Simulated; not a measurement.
# NOH3, CAM-B3LYP: a self-consistent calculation at fixed positions

Program: an electronic-structure code (development build), plane waves with its own PAW datasets. The system is an isolated atom, molecule or cluster in a periodic box.

## Input

Lengths are in Å, energies in eV and positions fractional. Keys for the starting density, mixing and convergence are left out.

```yaml
crystal:
  lattice:
    - [9.753421, 0.0, 0.0]
    - [0.0, 11.674256, 0.0]
    - [0.0, 0.0, 10.739786]
  atoms:
    - { symbol: "N", position: [0.537832752, 0.470148452, 0.492312162] }
    - { symbol: O, position: [0.462167248, 0.535250077, 0.419720841] }
    - { symbol: H, position: [0.504235628, 0.476954088, 0.580279159] }
    - { symbol: H, position: [0.513197337, 0.38612412, 0.469005154] }
    - { symbol: H, position: [0.46906929, 0.61387588, 0.455934521] }
kpoints:
  mp_grid: { grid: [1, 1, 1], shift: [0, 0, 0] }
magnetization:
  spin_polarized: false
scf:
  occupations: { method: fermi_dirac }
hamiltonian:
  pseudopotentials: { kind: paw }
  xc: cam_b3lyp
basis:
  ecutwfc: 420
```

## Result

- Free energy: -999.6498 eV per cell, -199.9300 eV per atom (its zero depends on the PAW datasets)
- Valence electrons: 14
- k-points at the start of the run: 1
- Spin: not polarised

Electrons near each atom are the smooth valence density's integral over a sphere (radii in Å: N 1.02, O 0.95, H 0.66). The spheres may overlap, only waves up to 11 Å⁻¹ are summed, and the values aren't ionic charges.

| Atom | Electrons |
|---|---|
| N 1 | 5.73 |
| O 2 | 6.08 |
| H 3 | 1.01 |
| H 4 | 0.93 |
| H 5 | 0.98 |

Long-wave Fourier components of the smooth valence density, as its integral over the cell times exp(-iG·r), in electrons:

| h k l | d, Å | Re | Im |
|---|---|---|---|
| 0 1 0 | 11.674 | -13.0 | 0.22 |
| 0 0 1 | 10.740 | -12.6 | -3.20 |
| 1 0 0 | 9.753 | -13.0 | -0.23 |
| 0 1 1 | 7.904 | 12.4 | 2.92 |
| 0 1 -1 | 7.904 | 11.0 | -3.02 |
| 1 1 0 | 7.485 | 12.8 | 0.00 |
| 1 -1 0 | 7.485 | 11.5 | 0.41 |
| 1 0 1 | 7.220 | 11.1 | 3.03 |
| 1 0 -1 | 7.220 | 12.4 | -2.93 |
| 1 1 1 | 6.141 | -11.6 | -2.94 |
| 1 1 -1 | 6.141 | -11.5 | 2.97 |
| 1 -1 1 | 6.141 | -9.02 | -2.66 |
| 1 -1 -1 | 6.141 | -11.6 | 2.49 |
| 0 2 0 | 5.837 | 10.5 | -0.45 |

This state isn't known to be the ground state.
